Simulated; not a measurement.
# O6Sr2CuSb, B3LYP: a self-consistent calculation at fixed positions

Program: an electronic-structure code (development build), plane waves with its own PAW datasets. The cell is a known structure type with other elements put in, at an estimated volume. It was generated, and needn't be a real material.

## Input

Lengths are in Å, energies in eV and positions fractional. Keys for the starting density, mixing and convergence are left out.

```yaml
crystal:
  lattice:
    - [0.0, 5.460219, 0.0]
    - [5.460219, 0.0, 0.0]
    - [2.730109, 2.730109, -4.256131]
  atoms:
    - { symbol: O, position: [0.206, 0.297, 0.0] }
    - { symbol: O, position: [0.297, 0.794, 0.0] }
    - { symbol: O, position: [0.794, 0.703, 0.0] }
    - { symbol: O, position: [0.703, 0.206, 0.0] }
    - { symbol: O, position: [0.28, 0.28, 0.44] }
    - { symbol: O, position: [0.72, 0.72, 0.56] }
    - { symbol: Sr, position: [0.75, 0.25, 0.5] }
    - { symbol: Sr, position: [0.25, 0.75, 0.5] }
    - { symbol: Cu, position: [0.0, 0.0, 0.0] }
    - { symbol: Sb, position: [0.5, 0.5, 0.0] }
kpoints:
  mp_grid: { grid: [2, 2, 3], shift: [0, 0, 0] }
magnetization:
  spin_polarized: false
scf:
  occupations: { method: fermi_dirac }
hamiltonian:
  pseudopotentials: { kind: paw }
  xc: b3lyp
basis:
  ecutwfc: 420
```

## Result

The hybrid ran on the mesh above. Its free energy and density were then corrected to a 4×4×4 mesh, by adding the change that a BLYP run showed between the two meshes.

- Free energy: -23662.6777 eV per cell, -2366.2678 eV per atom (its zero depends on the PAW datasets)
- Valence electrons: 90
- k-points at the start of the run: 8
- Spin: not polarised

Electrons near each atom are the smooth valence density's integral over a sphere (radii in Å: O 0.95, Sr 1.40, Cu 1.40, Sb 1.40). The spheres may overlap, only waves up to 11 Å⁻¹ are summed, and the values aren't ionic charges.

| Atom | Electrons |
|---|---|
| O 1 | 5.75 |
| O 2 | 5.75 |
| O 3 | 5.75 |
| O 4 | 5.75 |
| O 5 | 5.80 |
| O 6 | 5.80 |
| Sr 7 | 8.02 |
| Sr 8 | 8.02 |
| Cu 9 | 18.79 |
| Sb 10 | 14.49 |

Long-wave Fourier components of the smooth valence density, as its integral over the cell times exp(-iG·r), in electrons:

| h k l | d, Å | Re | Im |
|---|---|---|---|
| 0 1 0 | 4.596 | 2.98 | 0.00 |
| 0 1 1 | 4.596 | 2.98 | 0.00 |
| 1 0 0 | 4.596 | 2.99 | 0.00 |
| 1 0 1 | 4.596 | 2.99 | 0.00 |
| 0 0 1 | 4.256 | 25.5 | 0.00 |
| 1 1 1 | 3.861 | 22.8 | 0.00 |
| 1 -1 0 | 3.861 | 22.8 | 0.00 |
| 1 1 0 | 2.860 | 21.4 | 0.00 |
| 1 1 2 | 2.860 | 21.4 | 0.00 |
| 1 -1 1 | 2.860 | 21.4 | 0.00 |
| 1 -1 -1 | 2.860 | 21.4 | 0.00 |
| 0 2 1 | 2.730 | 24.4 | 0.00 |
| 2 0 1 | 2.730 | 24.4 | 0.00 |
| 0 1 2 | 2.518 | 9.80 | 0.00 |

This state isn't known to be the ground state.
